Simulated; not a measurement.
# VP, PBE +U: a self-consistent calculation at fixed positions

Program: an electronic-structure code (development build), plane waves with its own PAW datasets. The cell is a known structure type with other elements put in, at an estimated volume. It was generated, and needn't be a real material.

## Input

Lengths are in Å, energies in eV and positions fractional. Keys for the starting density, mixing and convergence are left out.

```yaml
crystal:
  lattice:
    - [0.0, 2.58113855, 2.58113855]
    - [2.58113855, 0.0, 2.58113855]
    - [2.58113855, 2.58113855, 0.0]
  atoms:
    - { symbol: V, position: [0.0, 0.0, 0.0], spin: 2.0 }
    - { symbol: P, position: [0.5, 0.5, 0.5] }
kpoints:
  mp_grid: { grid: [6, 6, 6], shift: [0.0, 0.0, 0.0] }
magnetization:
  spin_polarized: true
scf:
  occupations: { method: fermi_dirac, width: 0.0851 }
hamiltonian:
  pseudopotentials: { kind: paw }
  xc: pbe
  hubbard:
    projectors: all-electron-ortho-atomic
    sites: [{ species: V, l: d, u_eff: 3.7 }]
basis:
  ecutwfc: 420
```

## Result

- Free energy: -3665.9959 eV per cell, -1832.9980 eV per atom (its zero depends on the PAW datasets)
- Energy extrapolated to zero smearing: -3665.9935 eV per cell
- Valence electrons: 18
- k-points at the start of the run: 112 (the crystal's symmetry wasn't imposed)
- Spin: collinear
- Total spin moment of the cell: about 2.0 μB

Electrons near each atom are the smooth valence density's integral over a sphere (radii in Å: V 1.40, P 1.39). The spheres may overlap, only waves up to 11 Å⁻¹ are summed, and the values aren't ionic charges. The spin moments are the program's own, from other spheres that don't overlap.

| Atom | Electrons | Spin moment, μB |
|---|---|---|
| V 1 | 11.93 | 2.04 |
| P 2 | 4.67 | -0.22 |

Eigenvalues of the Hubbard occupation matrices (spin up; spin down):

- V 1 3d: 0.13 0.47 0.47 0.97 0.97; 0.05 0.05 0.07 0.23 0.23

Long-wave Fourier components of the smooth valence density, as the integral over the cell of the density times exp(-iG·r), in electrons:

| h k l | d, Å | Re | Im |
|---|---|---|---|
| 0 0 1 | 2.980 | 6.50 | 0.00 |
| 0 1 0 | 2.980 | 6.43 | 0.00 |
| 1 0 0 | 2.980 | 6.43 | 0.00 |
| 1 1 1 | 2.980 | 6.43 | 0.00 |
| 0 1 1 | 2.581 | 8.57 | 0.00 |
| 1 0 1 | 2.581 | 8.57 | 0.00 |
| 1 1 0 | 2.581 | 8.57 | 0.00 |
| 1 2 1 | 1.825 | 5.12 | 0.00 |
| 1 -1 0 | 1.825 | 5.12 | 0.00 |
| 2 1 1 | 1.825 | 5.12 | 0.00 |
| 0 1 -1 | 1.825 | 5.30 | 0.00 |
| 1 0 -1 | 1.825 | 5.30 | 0.00 |
| 1 1 2 | 1.825 | 5.30 | 0.00 |
| 0 2 1 | 1.556 | 4.13 | 0.00 |

This state isn't known to be the ground state.
